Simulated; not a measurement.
# SiC, PBE0: a self-consistent calculation at fixed positions

Program: an electronic-structure code (development build), plane waves with its own PAW datasets. The cell is strained, with displaced atoms. It was generated, and needn't be a real material.

## Input

Lengths are in Å, energies in eV and positions fractional. Keys for the starting density, mixing and convergence are left out.

```yaml
crystal:
  lattice:
    - [-0.121751, 2.250778, 2.107907]
    - [2.070324, -0.107267, 2.093423]
    - [2.021149, 2.187119, -0.058093]
  atoms:
    - { symbol: Si, position: [0.997322, 0.016084, 0.977546] }
    - { symbol: C, position: [0.254817, 0.284415, 0.234069] }
kpoints:
  mp_grid: { grid: [4, 4, 4], shift: [0, 0, 0] }
magnetization:
  spin_polarized: false
scf:
  occupations: { method: fermi_dirac, width: 0.0239 }
hamiltonian:
  pseudopotentials: { kind: paw }
  xc: pbe0
basis:
  ecutwfc: 420
```

## Result

The hybrid ran on the mesh above. Its free energy and density were then corrected to a 7×7×7 mesh, by adding the change that a PBE run showed between the two meshes.

- Free energy: -887.8190 eV per cell, -443.9095 eV per atom (its zero depends on the PAW datasets)
- Valence electrons: 8
- k-points at the start of the run: 36
- Spin: not polarised

Electrons near each atom are the smooth valence density's integral over a sphere (radii in Å: Si 1.40, C 1.06). The spheres may overlap, only waves up to 11 Å⁻¹ are summed, and the values aren't ionic charges.

| Atom | Electrons |
|---|---|
| Si 1 | 4.57 |
| C 2 | 4.29 |

Long-wave Fourier components of the smooth valence density, as its integral over the cell times exp(-iG·r), in electrons:

| h k l | d, Å | Re | Im |
|---|---|---|---|
| 1 0 0 | 2.577 | 0.56 | -2.17 |
| 0 1 0 | 2.549 | 0.13 | -2.16 |
| 0 0 1 | 2.481 | 0.71 | -1.95 |
| 1 1 1 | 2.391 | 0.69 | 1.89 |
| 1 0 1 | 2.267 | -1.39 | -0.09 |
| 1 1 0 | 2.128 | -1.23 | 0.31 |
| 0 1 1 | 2.101 | -1.23 | 0.17 |
| 1 -1 0 | 1.605 | 0.43 | 0.10 |
| 0 1 -1 | 1.569 | 0.34 | -0.12 |
| 2 1 1 | 1.535 | 0.32 | -0.08 |
| 1 0 -1 | 1.522 | 0.30 | -0.03 |
| 1 1 2 | 1.484 | 0.23 | -0.05 |
| 1 2 1 | 1.469 | 0.20 | -0.12 |
| 1 -1 1 | 1.384 | -0.16 | -0.25 |

This state isn't known to be the ground state.
